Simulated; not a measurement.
# Ce4In2Zn10, a composed functional: a self-consistent calculation at fixed positions

Program: an electronic-structure code (development build), plane waves with its own PAW datasets. The cell is a known structure type with other elements put in, then strained and with its atoms displaced. It was generated, and needn't be a real material.

## Input

Lengths are in Å, energies in eV and positions fractional. Keys for the starting density, mixing and convergence are left out.

```yaml
crystal:
  lattice:
    - [4.646903, -0.114104, -0.051817]
    - [2.534171, -8.425603, -0.084826]
    - [0.104722, -0.064477, -9.170081]
  atoms:
    - { symbol: Ce, position: [0.803956, 0.407468, 0.737463] }
    - { symbol: Ce, position: [0.17528, 0.603491, 0.261855] }
    - { symbol: Ce, position: [0.019512, 0.985618, 0.005518] }
    - { symbol: Ce, position: [0.045288, 0.984155, 0.494788] }
    - { symbol: In, position: [0.366895, 0.128686, 0.712216] }
    - { symbol: In, position: [0.558188, 0.866821, 0.247798] }
    - { symbol: Zn, position: [0.138481, 0.646164, 0.918831] }
    - { symbol: Zn, position: [0.81055, 0.366888, 0.376695] }
    - { symbol: Zn, position: [0.813546, 0.37582, 0.105372] }
    - { symbol: Zn, position: [0.253849, 0.603719, 0.586899] }
    - { symbol: Zn, position: [0.285011, 0.322102, 0.978121] }
    - { symbol: Zn, position: [0.749238, 0.675581, 0.452553] }
    - { symbol: Zn, position: [0.678647, 0.678355, 0.024195] }
    - { symbol: Zn, position: [0.316829, 0.324575, 0.524389] }
    - { symbol: Zn, position: [0.606488, 0.781176, 0.761743] }
    - { symbol: Zn, position: [0.408319, 0.200526, 0.241843] }
kpoints:
  mp_grid: { grid: [4, 2, 2], shift: [0.5, 0.5, 0.5] }
magnetization:
  spin_polarized: false
scf:
  occupations: { method: fermi_dirac }
  lower_state_search: standard
hamiltonian:
  pseudopotentials: { kind: paw }
  xc: { exchange: r2scan, correlation: pbesol }
basis:
  ecutwfc: 500
```

## Result

- Free energy: -70949.0857 eV per cell, -4434.3179 eV per atom (its zero depends on the PAW datasets)
- Energy extrapolated to zero smearing: -70948.6742 eV per cell
- Valence electrons: 194
- k-points at the start of the run: 8
- Spin: not polarised

Electrons near each atom are the smooth valence density's integral over a sphere (radii in Å: Ce 1.40, In 1.40, Zn 1.40). The spheres may overlap, only waves up to 11 Å⁻¹ are summed, and the values aren't ionic charges.

| Atom | Electrons |
|---|---|
| Ce 1 | 9.26 |
| Ce 2 | 9.38 |
| Ce 3 | 9.19 |
| Ce 4 | 9.22 |
| In 5 | 11.67 |
| In 6 | 11.75 |
| Zn 7 | 11.32 |
| Zn 8 | 11.26 |
| Zn 9 | 11.31 |
| Zn 10 | 11.32 |
| Zn 11 | 11.26 |
| Zn 12 | 11.50 |
| Zn 13 | 11.48 |
| Zn 14 | 11.49 |
| Zn 15 | 11.11 |
| Zn 16 | 11.11 |

Long-wave Fourier components of the smooth valence density, as its integral over the cell times exp(-iG·r), in electrons:

| h k l | d, Å | Re | Im |
|---|---|---|---|
| 0 0 1 | 9.168 | -1.45 | -6.41 |
| 0 1 0 | 8.360 | -26.2 | 2.64 |
| 0 1 1 | 6.218 | -4.11 | 4.85 |
| 0 1 -1 | 6.137 | 5.47 | 3.41 |
| 0 0 2 | 4.584 | 11.0 | -2.28 |
| 1 1 0 | 4.531 | -29.4 | -5.61 |
| 1 0 0 | 4.417 | -8.81 | -4.77 |
| 0 2 0 | 4.180 | -25.1 | 0.99 |
| 1 1 1 | 4.103 | -4.72 | -3.18 |
| 0 1 2 | 4.042 | -27.0 | 1.33 |
| 1 1 -1 | 4.022 | 1.49 | -2.73 |
| 1 0 1 | 4.006 | 17.8 | 3.83 |
| 0 1 -2 | 3.997 | -7.56 | 5.66 |
| 1 0 -1 | 3.952 | -9.97 | 4.23 |

This state isn't known to be the ground state.
